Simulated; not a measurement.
# Lu2V2O8, r2SCAN: a self-consistent calculation at fixed positions

Program: an electronic-structure code (development build), plane waves with its own PAW datasets. The cell matches entry 9013523 of the Crystallography Open Database, at 0.972 times its volume per atom.

## Input

Lengths are in Å, energies in eV and positions fractional. Keys for the starting density, mixing and convergence are left out.

```yaml
crystal:
  lattice:
    - [-3.48337872, 3.48337872, 3.10220775]
    - [3.48337872, -3.48337872, 3.10220775]
    - [3.48337872, 3.48337872, -3.10220775]
  atoms:
    - { symbol: Lu, position: [0.875, 0.125, 0.75] }
    - { symbol: Lu, position: [0.125, 0.875, 0.25] }
    - { symbol: V, position: [0.625, 0.375, 0.25] }
    - { symbol: V, position: [0.375, 0.625, 0.75] }
    - { symbol: O, position: [0.6449, 0.2076, 0.4373] }
    - { symbol: O, position: [0.2076, 0.2703, 0.5627] }
    - { symbol: O, position: [0.2703, 0.2076, 0.0627] }
    - { symbol: O, position: [0.2076, 0.6449, 0.9373] }
    - { symbol: O, position: [0.3551, 0.7924, 0.5627] }
    - { symbol: O, position: [0.7924, 0.3551, 0.0627] }
    - { symbol: O, position: [0.7297, 0.7924, 0.9373] }
    - { symbol: O, position: [0.7924, 0.7297, 0.4373] }
kpoints:
  mp_grid: { grid: [4, 4, 4], shift: [0.0, 0.0, 0.0] }
magnetization:
  spin_polarized: false
scf:
  occupations: { method: fermi_dirac }
  lower_state_search: "off"
hamiltonian:
  pseudopotentials: { kind: paw }
  xc: r2scan
basis:
  ecutwfc: 500
```

## Result

- Free energy: -39888.1299 eV per cell, -3324.0108 eV per atom (its zero depends on the PAW datasets)
- Energy extrapolated to zero smearing: -39888.1299 eV per cell
- Valence electrons: 124
- k-points at the start of the run: 13
- Spin: not polarised

Electrons near each atom are the smooth valence density's integral over a sphere (radii in Å: Lu 1.40, V 1.40, O 0.95). The spheres may overlap, only waves up to 11 Å⁻¹ are summed, and the values aren't ionic charges.

| Atom | Electrons |
|---|---|
| Lu 1 | 22.93 |
| Lu 2 | 22.93 |
| V 3 | 15.49 |
| V 4 | 15.49 |
| O 5 | 5.83 |
| O 6 | 5.83 |
| O 7 | 5.83 |
| O 8 | 5.83 |
| O 9 | 5.83 |
| O 10 | 5.83 |
| O 11 | 5.83 |
| O 12 | 5.83 |

Long-wave Fourier components of the smooth valence density, as its integral over the cell times exp(-iG·r), in electrons:

| h k l | d, Å | Re | Im |
|---|---|---|---|
| 0 1 0 | 4.633 | 12.4 | 0.00 |
| 0 1 -1 | 4.633 | -12.4 | 0.00 |
| 1 0 0 | 4.633 | 12.4 | 0.00 |
| 1 0 -1 | 4.633 | 12.4 | 0.00 |
| 1 -1 1 | 3.483 | -60.7 | 0.00 |
| 1 -1 -1 | 3.483 | 60.7 | 0.00 |
| 0 1 1 | 2.784 | 2.77 | 0.00 |
| 0 1 -2 | 2.784 | -2.77 | 0.00 |
| 1 0 1 | 2.784 | -2.77 | 0.00 |
| 1 0 -2 | 2.784 | -2.77 | 0.00 |
| 1 -2 0 | 2.784 | -2.77 | 0.00 |
| 1 -2 1 | 2.784 | -2.77 | 0.00 |
| 2 -1 0 | 2.784 | -2.77 | 0.00 |
| 2 -1 -1 | 2.784 | 2.77 | 0.00 |

This state isn't known to be the ground state.
